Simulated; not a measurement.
# SnMn3N, BLYP: a self-consistent calculation at fixed positions

Program: an electronic-structure code (development build), plane waves with its own PAW datasets. The cell is strained, with displaced atoms. It was generated, and needn't be a real material.

## Input

Lengths are in Å, energies in eV and positions fractional. Keys for the starting density, mixing and convergence are left out.

```yaml
crystal:
  lattice:
    - [4.139267, -0.028361, 0.011496]
    - [-0.028361, 4.13932, -0.00908]
    - [0.011496, -0.00908, 4.096876]
  atoms:
    - { symbol: Sn, position: [0.969864, 0.012366, 0.969421] }
    - { symbol: Mn, position: [0.947567, 0.492518, 0.480227] }
    - { symbol: Mn, position: [0.506487, 0.021155, 0.516464] }
    - { symbol: Mn, position: [0.506098, 0.491352, 0.005423] }
    - { symbol: "N", position: [0.52502, 0.482512, 0.516363] }
kpoints:
  mp_grid: { grid: [4, 4, 5], shift: [0.0, 0.5, 0.5] }
magnetization:
  spin_polarized: false
scf:
  occupations: { method: gaussian, width: 0.0194 }
  lower_state_search: "off"
hamiltonian:
  pseudopotentials: { kind: paw }
  xc: blyp
basis:
  ecutwfc: 420
```

## Result

- Free energy: -18142.8907 eV per cell, -3628.5781 eV per atom (its zero depends on the PAW datasets)
- Energy extrapolated to zero smearing: -18142.8892 eV per cell
- Valence electrons: 64
- k-points at the start of the run: 40
- Spin: not polarised

Electrons near each atom are the smooth valence density's integral over a sphere (radii in Å: Sn 1.40, Mn 1.40, N 1.02). The spheres may overlap, only waves up to 11 Å⁻¹ are summed, and the values aren't ionic charges.

| Atom | Electrons |
|---|---|
| Sn 1 | 12.35 |
| Mn 2 | 14.97 |
| Mn 3 | 14.72 |
| Mn 4 | 14.66 |
| N 5 | 5.08 |

Long-wave Fourier components of the smooth valence density, as its integral over the cell times exp(-iG·r), in electrons:

| h k l | d, Å | Re | Im |
|---|---|---|---|
| 0 1 0 | 4.139 | -6.05 | -4.13 |
| 1 0 0 | 4.139 | -6.77 | 7.55 |
| 0 0 1 | 4.097 | -5.98 | 1.70 |
| 1 -1 0 | 2.947 | 0.99 | -3.61 |
| 1 0 1 | 2.920 | 1.24 | -3.19 |
| 0 1 -1 | 2.918 | 0.59 | -2.82 |
| 1 1 0 | 2.907 | 1.77 | -1.12 |
| 0 1 1 | 2.905 | 1.01 | 4.92 |
| 1 0 -1 | 2.904 | 1.13 | -1.63 |
| 1 -1 1 | 2.400 | 29.2 | 6.18 |
| 1 -1 -1 | 2.384 | 30.0 | 3.53 |
| 1 1 1 | 2.372 | 28.4 | 3.98 |
| 1 1 -1 | 2.370 | 29.8 | 1.35 |
| 0 2 0 | 2.070 | 30.5 | -0.88 |

This state isn't known to be the ground state.
